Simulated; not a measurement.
# Ba2HReO6, PBEsol +U: a self-consistent calculation at fixed positions

Program: an electronic-structure code (development build), plane waves with its own PAW datasets. The cell is a known structure type with other elements put in, then strained and with its atoms displaced. It was generated, and needn't be a real material.

## Input

Lengths are in Å, energies in eV and positions fractional. Keys for the starting density, mixing and convergence are left out.

```yaml
crystal:
  lattice:
    - [0.060497, 4.186014, 3.995756]
    - [4.019627, 0.09796, 3.958293]
    - [4.052412, 4.181336, 0.065176]
  atoms:
    - { symbol: Ba, position: [0.232657, 0.254843, 0.254027] }
    - { symbol: Ba, position: [0.747019, 0.752576, 0.737726] }
    - { symbol: H, position: [0.489225, 0.513855, 0.501277] }
    - { symbol: Re, position: [0.997409, 0.978397, 0.020927] }
    - { symbol: O, position: [0.758802, 0.246019, 0.241682] }
    - { symbol: O, position: [0.244275, 0.767193, 0.224989] }
    - { symbol: O, position: [0.249242, 0.744361, 0.729777] }
    - { symbol: O, position: [0.754447, 0.240188, 0.750502] }
    - { symbol: O, position: [0.247588, 0.25331, 0.748824] }
    - { symbol: O, position: [0.742122, 0.726915, 0.249563] }
kpoints:
  mp_grid: { grid: [4, 4, 4], shift: [0.0, 0.0, 0.5] }
magnetization:
  spin_polarized: false
scf:
  occupations: { method: cold, width: 0.1188 }
hamiltonian:
  pseudopotentials: { kind: paw }
  xc: pbesol
  hubbard:
    projectors: all-electron-ortho-atomic
    sites:
      - { species: Re, l: d, u_eff: 1.11 }
      - { species: O, l: p, u_eff: 0.0 }
    v: [{ species: [Re, O], l: [d, p], v: 0.62, r_cut: 2.248 }]
basis:
  ecutwfc: 420
```

## Result

- Free energy: -25844.9690 eV per cell, -2584.4969 eV per atom (its zero depends on the PAW datasets)
- Energy extrapolated to zero smearing: -25844.9690 eV per cell
- Valence electrons: 72
- k-points at the start of the run: 32
- Spin: not polarised

Electrons near each atom are the smooth valence density's integral over a sphere (radii in Å: Ba 1.40, H 0.66, Re 1.40, O 0.95). The spheres may overlap, only waves up to 11 Å⁻¹ are summed, and the values aren't ionic charges.

| Atom | Electrons |
|---|---|
| Ba 1 | 7.41 |
| Ba 2 | 7.40 |
| H 3 | 0.28 |
| Re 4 | 14.00 |
| O 5 | 5.58 |
| O 6 | 5.65 |
| O 7 | 5.53 |
| O 8 | 5.54 |
| O 9 | 5.54 |
| O 10 | 5.56 |

Long-wave Fourier components of the smooth valence density, as its integral over the cell times exp(-iG·r), in electrons:

| h k l | d, Å | Re | Im |
|---|---|---|---|
| 1 1 1 | 4.734 | 9.12 | 0.18 |
| 1 0 0 | 4.641 | 11.4 | 0.17 |
| 0 0 1 | 4.633 | 10.1 | -1.25 |
| 0 1 0 | 4.586 | 10.1 | 1.36 |
| 1 0 1 | 4.133 | 10.4 | -1.91 |
| 0 1 1 | 4.005 | 10.5 | -0.04 |
| 1 1 0 | 3.943 | 10.4 | -0.01 |
| 1 1 2 | 2.909 | 5.93 | -2.15 |
| 2 1 1 | 2.890 | 5.74 | 0.05 |
| 1 -1 0 | 2.844 | 5.41 | -0.30 |
| 1 2 1 | 2.819 | 5.57 | -0.76 |
| 0 1 -1 | 2.818 | 5.21 | 1.49 |
| 1 0 -1 | 2.801 | 5.18 | 1.49 |
| 2 1 2 | 2.510 | 3.02 | -1.13 |

This state isn't known to be the ground state.
